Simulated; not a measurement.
# LuPb3, PBE: a self-consistent calculation at fixed positions

Program: an electronic-structure code (development build), plane waves with its own PAW datasets. The cell is a known structure type with other elements put in, at an estimated volume. It was generated, and needn't be a real material.

## Input

Lengths are in Å, energies in eV and positions fractional. Keys for the starting density, mixing and convergence are left out.

```yaml
crystal:
  lattice:
    - [4.738774, 0.0, 0.0]
    - [0.0, 4.738774, 0.0]
    - [0.0, 0.0, 4.738774]
  atoms:
    - { symbol: Lu, position: [0.0, 0.0, 0.0] }
    - { symbol: Pb, position: [0.0, 0.5, 0.5] }
    - { symbol: Pb, position: [0.5, 0.0, 0.5] }
    - { symbol: Pb, position: [0.5, 0.5, 0.0] }
kpoints:
  mp_grid: { grid: [4, 4, 4], shift: [0.0, 0.0, 0.0] }
magnetization:
  spin_polarized: false
scf:
  occupations: { method: methfessel_paxton, width: 0.0215 }
  lower_state_search: "off"
hamiltonian:
  pseudopotentials: { kind: paw }
  xc: pbe
basis:
  ecutwfc: 420
```

## Result

- Free energy: -50452.1602 eV per cell, -12613.0400 eV per atom (its zero depends on the PAW datasets)
- Energy extrapolated to zero smearing: -50452.1600 eV per cell
- Valence electrons: 67
- k-points at the start of the run: 10
- Spin: not polarised

Electrons near each atom are the smooth valence density's integral over a sphere (radii in Å: Lu 1.40, Pb 1.40). The spheres may overlap, only waves up to 11 Å⁻¹ are summed, and the values aren't ionic charges.

| Atom | Electrons |
|---|---|
| Lu 1 | 22.79 |
| Pb 2 | 12.11 |
| Pb 3 | 12.11 |
| Pb 4 | 12.11 |

Long-wave Fourier components of the smooth valence density, as its integral over the cell times exp(-iG·r), in electrons:

| h k l | d, Å | Re | Im |
|---|---|---|---|
| 0 0 1 | 4.739 | 10.3 | 0.00 |
| 0 1 0 | 4.739 | 10.3 | 0.00 |
| 1 0 0 | 4.739 | 10.3 | 0.00 |
| 0 1 1 | 3.351 | 9.78 | 0.00 |
| 0 1 -1 | 3.351 | 9.78 | 0.00 |
| 1 0 1 | 3.351 | 9.78 | 0.00 |
| 1 0 -1 | 3.351 | 9.78 | 0.00 |
| 1 1 0 | 3.351 | 9.78 | 0.00 |
| 1 -1 0 | 3.351 | 9.78 | 0.00 |
| 1 1 1 | 2.736 | 36.4 | 0.00 |
| 1 1 -1 | 2.736 | 36.4 | 0.00 |
| 1 -1 1 | 2.736 | 36.4 | 0.00 |
| 1 -1 -1 | 2.736 | 36.4 | 0.00 |
| 0 0 2 | 2.369 | 31.3 | 0.00 |

This state isn't known to be the ground state.
